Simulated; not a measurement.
# Sn4Tb2Ge2Ni, LDA: a self-consistent calculation at fixed positions

Program: an electronic-structure code (development build), plane waves with its own PAW datasets. The cell is a known structure type with other elements put in, at an estimated volume. It was generated, and needn't be a real material.

## Input

Lengths are in Å, energies in eV and positions fractional. Keys for the starting density, mixing and convergence are left out.

```yaml
crystal:
  lattice:
    - [0.0, 4.4688904, 0.0]
    - [4.4688904, 0.0, 0.0]
    - [2.2344452, 2.2344452, -10.45383836]
  atoms:
    - { symbol: Sn, position: [0.0672, 0.5672, 0.8656] }
    - { symbol: Sn, position: [0.5672, 0.0672, 0.8656] }
    - { symbol: Sn, position: [0.9328, 0.4328, 0.1344] }
    - { symbol: Sn, position: [0.4328, 0.9328, 0.1344] }
    - { symbol: Tb, position: [0.1864, 0.1864, 0.6272] }
    - { symbol: Tb, position: [0.8136, 0.8136, 0.3728] }
    - { symbol: Ge, position: [0.3383, 0.3383, 0.3234] }
    - { symbol: Ge, position: [0.6617, 0.6617, 0.6766] }
    - { symbol: Ni, position: [0.0, 0.0, 0.0] }
kpoints:
  mp_grid: { grid: [4, 4, 2], shift: [0.0, 0.0, 0.5] }
magnetization:
  spin_polarized: false
scf:
  occupations: { method: fermi_dirac }
hamiltonian:
  pseudopotentials: { kind: paw }
  xc: lda
basis:
  ecutwfc: 420
```

## Result

- Free energy: -57184.0770 eV per cell, -6353.7863 eV per atom (its zero depends on the PAW datasets)
- Energy extrapolated to zero smearing: -57183.2125 eV per cell
- Valence electrons: 140
- k-points at the start of the run: 10
- Spin: not polarised

Electrons near each atom are the smooth valence density's integral over a sphere (radii in Å: Sn 1.40, Tb 1.40, Ge 1.40, Ni 1.38). The spheres may overlap, only waves up to 11 Å⁻¹ are summed, and the values aren't ionic charges.

| Atom | Electrons |
|---|---|
| Sn 1 | 12.41 |
| Sn 2 | 12.41 |
| Sn 3 | 12.41 |
| Sn 4 | 12.41 |
| Tb 5 | 16.87 |
| Tb 6 | 16.87 |
| Ge 7 | 12.86 |
| Ge 8 | 12.86 |
| Ni 9 | 17.91 |

Long-wave Fourier components of the smooth valence density, as its integral over the cell times exp(-iG·r), in electrons:

| h k l | d, Å | Re | Im |
|---|---|---|---|
| 0 0 1 | 10.454 | 15.6 | 0.00 |
| 0 0 2 | 5.227 | -4.63 | 0.00 |
| 0 1 0 | 4.370 | 14.9 | 0.00 |
| 0 1 1 | 4.370 | 14.9 | 0.00 |
| 1 0 0 | 4.370 | 14.9 | 0.00 |
| 1 0 1 | 4.370 | 14.9 | 0.00 |
| 0 1 2 | 3.762 | 11.5 | 0.00 |
| 0 1 -1 | 3.762 | 11.5 | 0.00 |
| 1 0 2 | 3.762 | 11.5 | 0.00 |
| 1 0 -1 | 3.762 | 11.5 | 0.00 |
| 0 0 3 | 3.485 | 24.2 | 0.00 |
| 1 1 1 | 3.160 | 24.0 | 0.00 |
| 1 -1 0 | 3.160 | 24.0 | 0.00 |
| 0 1 3 | 3.053 | 28.2 | 0.00 |

This state isn't known to be the ground state.
